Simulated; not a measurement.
# AlP, LDA with spin-orbit coupling: a self-consistent calculation at fixed positions

Program: an electronic-structure code (development build), plane waves with its own PAW datasets. The cell matches entry 9008831 of the Crystallography Open Database, at 1.034 times its volume per atom.

## Input

Lengths are in Å, energies in eV and positions fractional. Keys for the starting density, mixing and convergence are left out.

```yaml
crystal:
  lattice:
    - [0.0, 2.75565886, 2.75565886]
    - [2.75565886, 0.0, 2.75565886]
    - [2.75565886, 2.75565886, 0.0]
  atoms:
    - { symbol: Al, position: [0.0, 0.0, 0.0] }
    - { symbol: P, position: [0.25, 0.25, 0.25] }
kpoints:
  mp_grid: { grid: [6, 6, 6], shift: [0.0, 0.0, 0.0] }
magnetization:
  noncollinear: true
  spin_orbit: true
scf:
  occupations: { method: fermi_dirac, width: 0.0185 }
hamiltonian:
  pseudopotentials: { kind: paw_fr }
  xc: lda
basis:
  ecutwfc: 420
```

## Result

- Free energy: -1240.0035 eV per cell, -620.0018 eV per atom (its zero depends on the PAW datasets)
- Energy extrapolated to zero smearing: -1240.0035 eV per cell
- Valence electrons: 8
- k-points at the start of the run: 16
- Spin: spinor wavefunctions, with every site's spin moment under 0.01 μB

Electrons near each atom are the smooth valence density's integral over a sphere (radii in Å: Al 1.40, P 1.39). The spheres may overlap, only waves up to 11 Å⁻¹ are summed, and the values aren't ionic charges.

| Atom | Electrons |
|---|---|
| Al 1 | 2.27 |
| P 2 | 4.71 |

Long-wave Fourier components of the smooth valence density, as its integral over the cell times exp(-iG·r), in electrons:

| h k l | d, Å | Re | Im |
|---|---|---|---|
| 0 0 1 | 3.182 | 0.61 | -2.10 |
| 0 1 0 | 3.182 | 0.61 | -2.10 |
| 1 0 0 | 3.182 | 0.61 | -2.10 |
| 1 1 1 | 3.182 | 0.61 | 2.10 |
| 0 1 1 | 2.756 | -1.15 | 0.00 |
| 1 0 1 | 2.756 | -1.15 | 0.00 |
| 1 1 0 | 2.756 | -1.15 | 0.00 |
| 1 2 1 | 1.948 | 0.12 | 0.00 |
| 2 1 1 | 1.948 | 0.12 | 0.00 |
| 0 1 -1 | 1.948 | 0.12 | 0.00 |
| 1 0 -1 | 1.948 | 0.12 | 0.00 |
| 1 1 2 | 1.948 | 0.12 | 0.00 |
| 1 -1 0 | 1.948 | 0.12 | 0.00 |
| 0 1 2 | 1.662 | -0.20 | -0.14 |

This state isn't known to be the ground state.
